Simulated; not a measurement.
# S2Ag4, a composed functional: a self-consistent calculation at fixed positions

Program: an electronic-structure code (development build), plane waves with its own PAW datasets. The cell is a known structure type with other elements put in, at an estimated volume. It was generated, and needn't be a real material.

## Input

Lengths are in Å, energies in eV and positions fractional. Keys for the starting density, mixing and convergence are left out.

```yaml
crystal:
  lattice:
    - [5.13679, 0.0, 0.0]
    - [0.0, 5.13679, 0.0]
    - [0.0, 0.0, 5.13679]
  atoms:
    - { symbol: S, position: [0.0, 0.0, 0.0] }
    - { symbol: S, position: [0.5, 0.5, 0.5] }
    - { symbol: Ag, position: [0.25, 0.25, 0.25] }
    - { symbol: Ag, position: [0.25, 0.75, 0.75] }
    - { symbol: Ag, position: [0.75, 0.75, 0.25] }
    - { symbol: Ag, position: [0.75, 0.25, 0.75] }
kpoints:
  mp_grid: { grid: [2, 2, 2], shift: [0, 0, 0] }
magnetization:
  spin_polarized: false
scf:
  occupations: { method: gaussian, width: 0.2346 }
hamiltonian:
  pseudopotentials: { kind: paw }
  xc:
    exchange: pbe
    correlation: pbe
    exx: [{ coeff: 0.295, omega: 0.96 }, { coeff: 0.059 }]
basis:
  ecutwfc: 420
```

## Result

The hybrid ran on the mesh above. Its free energy and density were then corrected to a 4×4×4 mesh, by adding the change that a PBE run showed between the two meshes.

- Free energy: -32180.9844 eV per cell, -5363.4974 eV per atom (its zero depends on the PAW datasets)
- Valence electrons: 88
- k-points at the start of the run: 4
- Spin: not polarised

Electrons near each atom are the smooth valence density's integral over a sphere (radii in Å: S 1.32, Ag 1.40). The spheres may overlap, only waves up to 11 Å⁻¹ are summed, and the values aren't ionic charges.

| Atom | Electrons |
|---|---|
| S 1 | 5.90 |
| S 2 | 5.90 |
| Ag 3 | 18.33 |
| Ag 4 | 18.33 |
| Ag 5 | 18.33 |
| Ag 6 | 18.33 |

Long-wave Fourier components of the smooth valence density, as the integral over the cell of the density times exp(-iG·r), in electrons:

| h k l | d, Å | Re | Im |
|---|---|---|---|
| 0 1 1 | 3.632 | 6.87 | 0.00 |
| 0 1 -1 | 3.632 | 6.87 | 0.00 |
| 1 0 1 | 3.632 | 6.87 | 0.00 |
| 1 0 -1 | 3.632 | 6.87 | 0.00 |
| 1 1 0 | 3.632 | 6.87 | 0.00 |
| 1 -1 0 | 3.632 | 6.87 | 0.00 |
| 1 1 1 | 2.966 | 0.00 | 50.2 |
| 1 1 -1 | 2.966 | 0.00 | -50.2 |
| 1 -1 1 | 2.966 | 0.00 | -50.2 |
| 1 -1 -1 | 2.966 | 0.00 | 50.2 |
| 0 0 2 | 2.568 | -40.8 | 0.00 |
| 0 2 0 | 2.568 | -40.8 | 0.00 |
| 2 0 0 | 2.568 | -40.8 | 0.00 |
| 1 1 2 | 2.097 | 1.96 | 0.00 |

This state isn't known to be the ground state.
